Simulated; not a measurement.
# H2TiSe6, PBE: a self-consistent calculation at fixed positions

Program: an electronic-structure code (development build), plane waves with its own PAW datasets. The cell is a known structure type with other elements put in, at an estimated volume. It was generated, and needn't be a real material.

## Input

Lengths are in Å, energies in eV and positions fractional. Keys for the starting density, mixing and convergence are left out.

```yaml
crystal:
  lattice:
    - [3.052355, 5.286832, 0.0]
    - [-3.052355, 5.286832, 0.0]
    - [0.0, 0.0, 4.963789]
  atoms:
    - { symbol: H, position: [0.33333, 0.33334, 0.69254] }
    - { symbol: H, position: [0.66667, 0.66666, 0.30746] }
    - { symbol: Ti, position: [0.0, 0.0, 0.0] }
    - { symbol: Se, position: [0.15549, 0.1555, 0.22237] }
    - { symbol: Se, position: [0.68901, 0.15549, 0.22237] }
    - { symbol: Se, position: [0.1555, 0.68901, 0.22237] }
    - { symbol: Se, position: [0.31099, 0.8445, 0.77763] }
    - { symbol: Se, position: [0.8445, 0.84451, 0.77763] }
    - { symbol: Se, position: [0.84451, 0.31099, 0.77763] }
kpoints:
  mp_grid: { grid: [4, 4, 4], shift: [0.0, 0.0, 0.0] }
magnetization:
  spin_polarized: false
scf:
  occupations: { method: fermi_dirac }
  lower_state_search: "off"
hamiltonian:
  pseudopotentials: { kind: paw }
  xc: pbe
basis:
  ecutwfc: 420
```

## Result

- Free energy: -35328.2139 eV per cell, -3925.3571 eV per atom (its zero depends on the PAW datasets)
- Energy extrapolated to zero smearing: -35328.1191 eV per cell
- Valence electrons: 110
- k-points at the start of the run: 13
- Spin: not polarised

Electrons near each atom are the smooth valence density's integral over a sphere (radii in Å: H 0.66, Ti 1.40, Se 1.40). The spheres may overlap, only waves up to 11 Å⁻¹ are summed, and the values aren't ionic charges.

| Atom | Electrons |
|---|---|
| H 1 | 0.48 |
| H 2 | 0.48 |
| Ti 3 | 15.11 |
| Se 4 | 15.34 |
| Se 5 | 15.34 |
| Se 6 | 15.34 |
| Se 7 | 15.34 |
| Se 8 | 15.34 |
| Se 9 | 15.34 |

Long-wave Fourier components of the smooth valence density, as its integral over the cell times exp(-iG·r), in electrons:

| h k l | d, Å | Re | Im |
|---|---|---|---|
| 1 1 0 | 5.287 | 29.8 | 0.00 |
| 0 1 0 | 5.287 | 29.8 | 0.00 |
| 1 0 0 | 5.287 | 29.8 | 0.00 |
| 0 0 1 | 4.964 | 23.4 | 0.00 |
| 0 1 1 | 3.619 | -3.98 | 0.00 |
| 0 1 -1 | 3.619 | 28.0 | 0.00 |
| 1 0 1 | 3.619 | -3.98 | 0.00 |
| 1 0 -1 | 3.619 | 28.0 | 0.00 |
| 1 1 1 | 3.619 | 28.0 | 0.00 |
| 1 1 -1 | 3.619 | -3.98 | 0.00 |
| 2 1 0 | 3.052 | -11.8 | 0.00 |
| 1 2 0 | 3.052 | -11.8 | 0.00 |
| 1 -1 0 | 3.052 | -11.8 | 0.00 |
| 2 2 0 | 2.643 | -22.8 | 0.00 |

This state isn't known to be the ground state.
